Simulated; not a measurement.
# F6FeSn, r2SCAN: a self-consistent calculation at fixed positions

Program: an electronic-structure code (development build), plane waves with its own PAW datasets. The cell is strained, with displaced atoms. It was generated, and needn't be a real material.

## Input

Lengths are in Å, energies in eV and positions fractional. Keys for the starting density, mixing and convergence are left out.

```yaml
crystal:
  lattice:
    - [5.072787, 0.085811, 0.167439]
    - [-2.462079, 4.490397, -0.109843]
    - [-2.362685, 1.441363, 4.465526]
  atoms:
    - { symbol: F, position: [0.399786, 0.985349, 0.267919] }
    - { symbol: F, position: [0.994627, 0.176742, 0.255403] }
    - { symbol: F, position: [0.810814, 0.586861, 0.23702] }
    - { symbol: F, position: [0.575125, 0.009292, 0.728576] }
    - { symbol: F, position: [0.000535, 0.782005, 0.770375] }
    - { symbol: F, position: [0.197605, 0.429185, 0.748344] }
    - { symbol: Fe, position: [0.490067, 0.514707, 0.489451] }
    - { symbol: Sn, position: [0.995272, 0.986913, 0.992193] }
kpoints:
  mp_grid: { grid: [4, 4, 4], shift: [0.0, 0.0, 0.5] }
magnetization:
  spin_polarized: true
scf:
  occupations: { method: fermi_dirac }
hamiltonian:
  pseudopotentials: { kind: paw }
  xc: r2scan
basis:
  ecutwfc: 500
```

## Result

- Free energy: -15384.0194 eV per cell, -1923.0024 eV per atom (its zero depends on the PAW datasets)
- Energy extrapolated to zero smearing: -15384.0184 eV per cell
- Valence electrons: 72
- k-points at the start of the run: 32
- Spin: collinear
- Total spin moment of the cell: about 4.0 μB

Electrons near each atom are the smooth valence density's integral over a sphere (radii in Å: F 0.96, Fe 1.40, Sn 1.40). The spheres may overlap, only waves up to 11 Å⁻¹ are summed, and the values aren't ionic charges. The spin moments are the program's own, from other spheres that don't overlap.

| Atom | Electrons | Spin moment, μB |
|---|---|---|
| F 1 | 6.75 | 0.02 |
| F 2 | 6.73 | 0.02 |
| F 3 | 6.77 | 0.02 |
| F 4 | 6.72 | 0.01 |
| F 5 | 6.77 | 0.01 |
| F 6 | 6.72 | 0.03 |
| Fe 7 | 14.46 | 3.58 |
| Sn 8 | 12.96 | 0.00 |

Long-wave Fourier components of the smooth valence density, as its integral over the cell times exp(-iG·r), in electrons:

| h k l | d, Å | Re | Im |
|---|---|---|---|
| 0 0 1 | 4.550 | -3.32 | -0.43 |
| 1 0 0 | 4.328 | 3.42 | -1.27 |
| 0 1 0 | 4.318 | 2.72 | 3.30 |
| 1 -1 -1 | 4.077 | 4.71 | -1.64 |
| 1 -1 0 | 3.783 | 16.2 | 0.38 |
| 0 1 1 | 3.752 | 15.1 | 0.30 |
| 1 0 -1 | 3.662 | 18.1 | 1.17 |
| 1 0 1 | 2.786 | 24.5 | 1.73 |
| 0 1 -1 | 2.744 | 20.4 | 1.16 |
| 1 1 0 | 2.634 | 5.24 | 0.80 |
| 1 -1 -2 | 2.608 | 20.3 | -0.68 |
| 1 -2 -1 | 2.556 | 7.51 | 1.55 |
| 2 -1 -1 | 2.531 | 1.28 | -0.05 |
| 1 -1 1 | 2.382 | -6.59 | -4.80 |

This state isn't known to be the ground state.
